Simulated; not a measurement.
# Ba2Ti2S2O2, PBE with spin-orbit coupling: a self-consistent calculation at fixed positions

Program: an electronic-structure code (development build), plane waves with its own PAW datasets. The cell is a known structure type with other elements put in, at an estimated volume. It was generated, and needn't be a real material.

## Input

Lengths are in Å, energies in eV and positions fractional. Keys for the starting density, mixing and convergence are left out.

```yaml
crystal:
  lattice:
    - [3.96894235, 0.0, 0.0]
    - [1.98447168, -6.43847403, 0.0]
    - [0.0, 0.0, -6.12837434]
  atoms:
    - { symbol: Ba, position: [0.39205, 0.2159, 0.75] }
    - { symbol: Ba, position: [0.60795, 0.7841, 0.25] }
    - { symbol: Ti, position: [0.09778, 0.80444, 0.75], spin: 1, spin_axis: [1.0, 0.0, 0.0] }
    - { symbol: Ti, position: [0.90222, 0.19556, 0.25], spin: 1, spin_axis: [1.0, 0.0, 0.0] }
    - { symbol: S, position: [0.69394, 0.61212, 0.75] }
    - { symbol: S, position: [0.30606, 0.38788, 0.25] }
    - { symbol: O, position: [0.0, 0.0, 0.0] }
    - { symbol: O, position: [0.0, 0.0, 0.5] }
kpoints:
  mp_grid: { grid: [5, 3, 3], shift: [0.0, 0.5, 0.5] }
magnetization:
  noncollinear: true
  spin_orbit: true
scf:
  occupations: { method: cold, width: 0.0811 }
hamiltonian:
  pseudopotentials: { kind: paw_fr }
  xc: pbe
basis:
  ecutwfc: 420
```

## Result

- Free energy: -19857.7874 eV per cell, -2482.2234 eV per atom (its zero depends on the PAW datasets)
- Energy extrapolated to zero smearing: -19857.7880 eV per cell
- Valence electrons: 68
- k-points at the start of the run: 16
- Spin: spinor wavefunctions
- Total spin moment of the cell: about (1.8, -2.0, 0.0) μB

Electrons near each atom are the smooth valence density's integral over a sphere (radii in Å: Ba 1.40, Ti 1.40, S 1.32, O 0.95). The spheres may overlap, only waves up to 11 Å⁻¹ are summed, and the values aren't ionic charges. The spin moments are the program's own, under a smooth weight round each atom that overlaps its neighbours', so an atom can show some of a neighbour's spin and they needn't add up to the total.

| Atom | Electrons | Spin moment (x, y, z), μB |
|---|---|---|
| Ba 1 | 7.43 | 0.03, -0.03, 0.00 |
| Ba 2 | 7.43 | 0.03, -0.03, 0.00 |
| Ti 3 | 11.39 | 0.56, -0.60, 0.00 |
| Ti 4 | 11.39 | 0.56, -0.60, 0.00 |
| S 5 | 5.49 | 0.03, -0.03, 0.00 |
| S 6 | 5.49 | 0.03, -0.03, 0.00 |
| O 7 | 5.68 | 0.06, -0.07, 0.00 |
| O 8 | 5.68 | 0.06, -0.07, 0.00 |

Long-wave Fourier components of the smooth valence density, as its integral over the cell times exp(-iG·r), in electrons:

| h k l | d, Å | Re | Im |
|---|---|---|---|
| 0 1 0 | 6.439 | 13.8 | 0.00 |
| 0 1 1 | 4.439 | -11.5 | 0.00 |
| 0 1 -1 | 4.439 | 11.5 | 0.00 |
| 1 0 0 | 3.793 | 13.8 | 0.00 |
| 1 1 0 | 3.793 | 13.8 | 0.00 |
| 1 0 1 | 3.225 | 8.12 | 0.00 |
| 1 0 -1 | 3.225 | -8.12 | 0.00 |
| 1 1 1 | 3.225 | -8.12 | 0.00 |
| 1 1 -1 | 3.225 | 8.12 | 0.00 |
| 0 2 0 | 3.219 | -8.64 | 0.00 |
| 0 0 2 | 3.064 | -18.5 | 0.00 |
| 1 2 0 | 2.914 | 12.4 | 0.00 |
| 1 -1 0 | 2.914 | 12.4 | 0.00 |
| 0 2 1 | 2.850 | -1.51 | 0.00 |

This state isn't known to be the ground state.
